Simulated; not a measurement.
# IrNb, r2SCAN: a self-consistent calculation at fixed positions

Program: an electronic-structure code (development build), plane waves with its own PAW datasets. The cell is strained, with displaced atoms. It was generated, and needn't be a real material.

## Input

Lengths are in Å, energies in eV and positions fractional. Keys for the starting density, mixing and convergence are left out.

```yaml
crystal:
  lattice:
    - [2.900448, -0.005458, -0.001359]
    - [-0.005458, 2.914431, 0.01287]
    - [-0.001843, 0.017457, 3.995852]
  atoms:
    - { symbol: Ir, position: [0.000212, 0.061475, 0.009891] }
    - { symbol: Nb, position: [0.468231, 0.5278, 0.396651] }
kpoints:
  mp_grid: { grid: [6, 6, 5], shift: [0.0, 0.5, 0.5] }
magnetization:
  spin_polarized: false
scf:
  occupations: { method: cold, width: 0.0309 }
  lower_state_search: "off"
hamiltonian:
  pseudopotentials: { kind: paw }
  xc: r2scan
basis:
  ecutwfc: 500
```

## Result

- Free energy: -16512.7423 eV per cell, -8256.3712 eV per atom (its zero depends on the PAW datasets)
- Energy extrapolated to zero smearing: -16512.7423 eV per cell
- Valence electrons: 30
- k-points at the start of the run: 90
- Spin: not polarised

Electrons near each atom are the smooth valence density's integral over a sphere (radii in Å: Ir 1.40, Nb 1.40). The spheres may overlap, only waves up to 11 Å⁻¹ are summed, and the values aren't ionic charges.

| Atom | Electrons |
|---|---|
| Ir 1 | 16.24 |
| Nb 2 | 11.61 |

Long-wave Fourier components of the smooth valence density, as the integral over the cell of the density times exp(-iG·r), in electrons:

| h k l | d, Å | Re | Im |
|---|---|---|---|
| 0 0 1 | 3.996 | 5.45 | -6.15 |
| 0 1 0 | 2.914 | 2.56 | -2.54 |
| 1 0 0 | 2.900 | 3.30 | -1.32 |
| 0 1 1 | 2.365 | 11.0 | -0.98 |
| 1 0 -1 | 2.348 | 11.7 | -1.66 |
| 1 0 1 | 2.346 | 10.5 | 3.15 |
| 0 1 -1 | 2.345 | 10.2 | -5.89 |
| 1 -1 0 | 2.060 | 9.17 | 3.67 |
| 1 1 0 | 2.052 | 9.35 | -2.16 |
| 0 0 2 | 1.998 | 6.44 | 2.81 |
| 1 -1 -1 | 1.836 | 1.29 | 2.90 |
| 1 1 1 | 1.829 | 1.82 | -3.97 |
| 1 -1 1 | 1.826 | 2.85 | -1.13 |
| 1 1 -1 | 1.821 | 1.95 | 0.28 |

This state isn't known to be the ground state.
